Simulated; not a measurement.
# RbN2Cl2, PBE: a self-consistent calculation at fixed positions

Program: an electronic-structure code (development build), plane waves with its own PAW datasets. The cell is a known structure type with other elements put in, at an estimated volume. It was generated, and needn't be a real material.

## Input

Lengths are in Å, energies in eV and positions fractional. Keys for the starting density, mixing and convergence are left out.

```yaml
crystal:
  lattice:
    - [4.431996, 4.492019, 0.0]
    - [4.431996, -4.492019, 0.0]
    - [0.0, 0.0, -4.2914]
  atoms:
    - { symbol: Rb, position: [0.0, 0.0, 0.0] }
    - { symbol: "N", position: [0.25, 0.75, 0.0] }
    - { symbol: "N", position: [0.75, 0.25, 0.0] }
    - { symbol: Cl, position: [0.226, 0.226, 0.5] }
    - { symbol: Cl, position: [0.774, 0.774, 0.5] }
kpoints:
  mp_grid: { grid: [3, 3, 4], shift: [0.0, 0.0, 0.5] }
magnetization:
  spin_polarized: false
scf:
  occupations: { method: fermi_dirac }
  lower_state_search: "off"
hamiltonian:
  pseudopotentials: { kind: paw }
  xc: pbe
basis:
  ecutwfc: 420
```

## Result

- Free energy: -6181.1936 eV per cell, -1236.2387 eV per atom (its zero depends on the PAW datasets)
- Energy extrapolated to zero smearing: -6180.9028 eV per cell
- Valence electrons: 33
- k-points at the start of the run: 8
- Spin: not polarised

Electrons near each atom are the smooth valence density's integral over a sphere (radii in Å: Rb 1.40, N 1.02, Cl 1.28). The spheres may overlap, only waves up to 11 Å⁻¹ are summed, and the values aren't ionic charges.

| Atom | Electrons |
|---|---|
| Rb 1 | 7.65 |
| N 2 | 4.08 |
| N 3 | 4.08 |
| Cl 4 | 6.02 |
| Cl 5 | 6.02 |

Long-wave Fourier components of the smooth valence density, as its integral over the cell times exp(-iG·r), in electrons:

| h k l | d, Å | Re | Im |
|---|---|---|---|
| 0 1 0 | 6.310 | 8.98 | 0.00 |
| 1 0 0 | 6.310 | 8.98 | 0.00 |
| 1 -1 0 | 4.492 | 8.35 | 0.00 |
| 1 1 0 | 4.432 | 4.27 | 0.00 |
| 0 0 1 | 4.291 | 3.74 | 0.00 |
| 0 1 1 | 3.549 | 3.71 | 0.00 |
| 0 1 -1 | 3.549 | 3.71 | 0.00 |
| 1 0 1 | 3.549 | 3.71 | 0.00 |
| 1 0 -1 | 3.549 | 3.71 | 0.00 |
| 0 2 0 | 3.155 | -9.18 | 0.00 |
| 2 0 0 | 3.155 | -9.18 | 0.00 |
| 1 -1 1 | 3.103 | -9.39 | 0.00 |
| 1 -1 -1 | 3.103 | -9.39 | 0.00 |
| 1 1 1 | 3.083 | 17.6 | 0.00 |

This state isn't known to be the ground state.
